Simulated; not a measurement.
# CuSn2Sb3, a composed functional: a self-consistent calculation at fixed positions

Program: an electronic-structure code (development build), plane waves with its own PAW datasets. The cell is a known structure type with other elements put in, at an estimated volume. It was generated, and needn't be a real material.

## Input

Lengths are in Å, energies in eV and positions fractional. Keys for the starting density, mixing and convergence are left out.

```yaml
crystal:
  lattice:
    - [4.127351, 0.0, 0.0]
    - [0.0, 4.127351, 0.0]
    - [0.0, 0.0, 9.10973]
  atoms:
    - { symbol: Cu, position: [0.0, 0.0, 0.0] }
    - { symbol: Sn, position: [0.0, 0.5, 0.7365] }
    - { symbol: Sn, position: [0.5, 0.0, 0.2635] }
    - { symbol: Sb, position: [0.5, 0.5, 0.0] }
    - { symbol: Sb, position: [0.0, 0.5, 0.3835] }
    - { symbol: Sb, position: [0.5, 0.0, 0.6165] }
kpoints:
  mp_grid: { grid: [3, 3, 1], shift: [0, 0, 0] }
magnetization:
  spin_polarized: false
scf:
  occupations: { method: fermi_dirac, width: 0.1172 }
hamiltonian:
  pseudopotentials: { kind: paw }
  xc: { preset: r2scan0, exx: 0.196 }
basis:
  ecutwfc: 500
```

## Result

The hybrid ran on the mesh above. Its free energy and density were then corrected to a 4×4×2 mesh, by adding the change that an r2SCAN run showed between the two meshes.

- Free energy: -38201.6226 eV per cell, -6366.9371 eV per atom (its zero depends on the PAW datasets)
- Valence electrons: 92
- k-points at the start of the run: 3
- Spin: not polarised

Electrons near each atom are the smooth valence density's integral over a sphere (radii in Å: Cu 1.40, Sn 1.40, Sb 1.40). The spheres may overlap, only waves up to 11 Å⁻¹ are summed, and the values aren't ionic charges.

| Atom | Electrons |
|---|---|
| Cu 1 | 18.21 |
| Sn 2 | 12.15 |
| Sn 3 | 12.15 |
| Sb 4 | 13.01 |
| Sb 5 | 12.97 |
| Sb 6 | 12.97 |

Long-wave Fourier components of the smooth valence density, as its integral over the cell times exp(-iG·r), in electrons:

| h k l | d, Å | Re | Im |
|---|---|---|---|
| 0 0 1 | 9.110 | 9.34 | 0.00 |
| 0 0 2 | 4.555 | 9.69 | 0.00 |
| 0 1 0 | 4.127 | 5.30 | 0.00 |
| 1 0 0 | 4.127 | 5.30 | 0.00 |
| 0 1 1 | 3.760 | 5.49 | -5.21 |
| 0 1 -1 | 3.760 | 5.49 | 5.21 |
| 1 0 1 | 3.760 | 5.49 | 5.21 |
| 1 0 -1 | 3.760 | 5.49 | -5.21 |
| 0 1 2 | 3.058 | 5.76 | -15.1 |
| 0 1 -2 | 3.058 | 5.76 | 15.1 |
| 1 0 2 | 3.058 | 5.76 | 15.1 |
| 1 0 -2 | 3.058 | 5.76 | -15.1 |
| 0 0 3 | 3.037 | 38.3 | 0.00 |
| 1 1 0 | 2.918 | -10.0 | 0.00 |

This state isn't known to be the ground state.
